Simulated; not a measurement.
# Cs2Nd2Hg2Se6, r2SCAN: a self-consistent calculation at fixed positions

Program: an electronic-structure code (development build), plane waves with its own PAW datasets. The cell is a known structure type with other elements put in, at an estimated volume. It was generated, and needn't be a real material.

## Input

Lengths are in Å, energies in eV and positions fractional. Keys for the starting density, mixing and convergence are left out.

```yaml
crystal:
  lattice:
    - [4.279058, 0.0, 0.0]
    - [2.139529, -7.94362, 0.0]
    - [0.0, 0.0, -11.121167]
  atoms:
    - { symbol: Cs, position: [0.74345, 0.5131, 0.75] }
    - { symbol: Cs, position: [0.25655, 0.4869, 0.25] }
    - { symbol: Nd, position: [0.0, 0.0, 0.0] }
    - { symbol: Nd, position: [0.0, 0.0, 0.5] }
    - { symbol: Hg, position: [0.45395, 0.0921, 0.75] }
    - { symbol: Hg, position: [0.54605, 0.9079, 0.25] }
    - { symbol: Se, position: [0.37718, 0.24564, 0.95603] }
    - { symbol: Se, position: [0.62282, 0.75436, 0.45603] }
    - { symbol: Se, position: [0.62282, 0.75436, 0.04397] }
    - { symbol: Se, position: [0.37718, 0.24564, 0.54397] }
    - { symbol: Se, position: [0.06076, 0.87848, 0.75] }
    - { symbol: Se, position: [0.93924, 0.12152, 0.25] }
kpoints:
  mp_grid: { grid: [4, 3, 2], shift: [0.5, 0.5, 0.0] }
magnetization:
  spin_polarized: false
scf:
  occupations: { method: fermi_dirac }
  lower_state_search: standard
hamiltonian:
  pseudopotentials: { kind: paw }
  xc: r2scan
basis:
  ecutwfc: 500
```

## Result

- Free energy: -86598.3597 eV per cell, -7216.5300 eV per atom (its zero depends on the PAW datasets)
- Valence electrons: 182
- Spin: not polarised

Electrons near each atom are the smooth valence density's integral over a sphere (radii in Å: Cs 1.40, Nd 1.40, Hg 1.40, Se 1.40). The spheres may overlap, only waves up to 11 Å⁻¹ are summed, and the values aren't ionic charges.

| Atom | Electrons |
|---|---|
| Cs 1 | 6.70 |
| Cs 2 | 6.70 |
| Nd 3 | 11.46 |
| Nd 4 | 11.46 |
| Hg 5 | 18.67 |
| Hg 6 | 18.67 |
| Se 7 | 15.10 |
| Se 8 | 15.10 |
| Se 9 | 15.10 |
| Se 10 | 15.10 |
| Se 11 | 15.11 |
| Se 12 | 15.11 |

Long-wave Fourier components of the smooth valence density, as its integral over the cell times exp(-iG·r), in electrons:

| h k l | d, Å | Re | Im |
|---|---|---|---|
| 0 1 0 | 7.944 | 64.0 | 0.00 |
| 0 1 1 | 6.464 | 14.1 | 0.00 |
| 0 1 -1 | 6.464 | -14.1 | 0.00 |
| 0 0 2 | 5.561 | -5.14 | 0.00 |
| 0 1 2 | 4.555 | -15.2 | 0.00 |
| 0 1 -2 | 4.555 | -15.2 | 0.00 |
| 1 0 0 | 4.132 | -25.0 | 0.00 |
| 1 1 0 | 4.132 | -25.0 | 0.00 |
| 0 2 0 | 3.972 | -11.3 | 0.00 |
| 1 0 1 | 3.873 | 18.5 | 0.00 |
| 1 0 -1 | 3.873 | -18.5 | 0.00 |
| 1 1 1 | 3.873 | -18.5 | 0.00 |
| 1 1 -1 | 3.873 | 18.5 | 0.00 |
| 0 2 1 | 3.740 | 3.93 | 0.00 |

This state isn't known to be the ground state.
